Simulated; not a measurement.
# F6VHf, r2SCAN: a self-consistent calculation at fixed positions

Program: an electronic-structure code (development build), plane waves with its own PAW datasets. The cell is strained, with displaced atoms. It was generated, and needn't be a real material.

## Input

Lengths are in Å, energies in eV and positions fractional. Keys for the starting density, mixing and convergence are left out.

```yaml
crystal:
  lattice:
    - [-0.096915, 4.000145, 4.015192]
    - [3.856236, 0.01339, 3.904887]
    - [3.874127, 3.907732, -0.004501]
  atoms:
    - { symbol: F, position: [0.284883, 0.211305, 0.744001] }
    - { symbol: F, position: [0.725318, 0.800041, 0.221621] }
    - { symbol: F, position: [0.74735, 0.279228, 0.241133] }
    - { symbol: F, position: [0.271597, 0.725756, 0.735778] }
    - { symbol: F, position: [0.231581, 0.799074, 0.27403] }
    - { symbol: F, position: [0.772566, 0.209631, 0.739824] }
    - { symbol: V, position: [0.514829, 0.504877, 0.485021] }
    - { symbol: Hf, position: [0.977646, 0.019107, 0.997647] }
kpoints:
  mp_grid: { grid: [4, 4, 4], shift: [0.0, 0.5, 0.5] }
magnetization:
  spin_polarized: false
scf:
  occupations: { method: fermi_dirac, width: 0.0267 }
  lower_state_search: "off"
hamiltonian:
  pseudopotentials: { kind: paw }
  xc: r2scan
total_charge: -1
basis:
  ecutwfc: 500
```

## Result

- Free energy: -23507.5993 eV per cell, -2938.4499 eV per atom (its zero depends on the PAW datasets)
- Energy extrapolated to zero smearing: -23507.5816 eV per cell
- Valence electrons: 82
- k-points at the start of the run: 32
- Spin: not polarised

Electrons near each atom are the smooth valence density's integral over a sphere (radii in Å: F 0.96, V 1.40, Hf 1.40). The spheres may overlap, only waves up to 11 Å⁻¹ are summed, and the values aren't ionic charges.

| Atom | Electrons |
|---|---|
| F 1 | 6.81 |
| F 2 | 6.88 |
| F 3 | 6.87 |
| F 4 | 6.82 |
| F 5 | 6.80 |
| F 6 | 6.89 |
| V 7 | 13.22 |
| Hf 8 | 25.01 |

Long-wave Fourier components of the smooth valence density, as its integral over the cell times exp(-iG·r), in electrons:

| h k l | d, Å | Re | Im |
|---|---|---|---|
| 1 0 0 | 4.666 | 8.95 | 3.95 |
| 0 0 1 | 4.523 | 10.1 | -0.49 |
| 1 1 1 | 4.515 | 6.36 | 1.30 |
| 0 1 0 | 4.496 | 15.4 | -2.33 |
| 1 1 0 | 3.960 | 41.9 | -1.41 |
| 1 0 1 | 3.946 | 41.4 | 4.83 |
| 0 1 1 | 3.912 | 40.9 | -2.12 |
| 2 1 1 | 2.833 | 14.1 | 2.24 |
| 1 0 -1 | 2.824 | 13.9 | 3.79 |
| 1 -1 0 | 2.805 | 13.6 | 4.13 |
| 0 1 -1 | 2.759 | 14.4 | -2.87 |
| 1 1 2 | 2.751 | 14.6 | 3.40 |
| 1 2 1 | 2.744 | 13.1 | -2.75 |
| 2 1 0 | 2.426 | 8.62 | 3.86 |

This state isn't known to be the ground state.
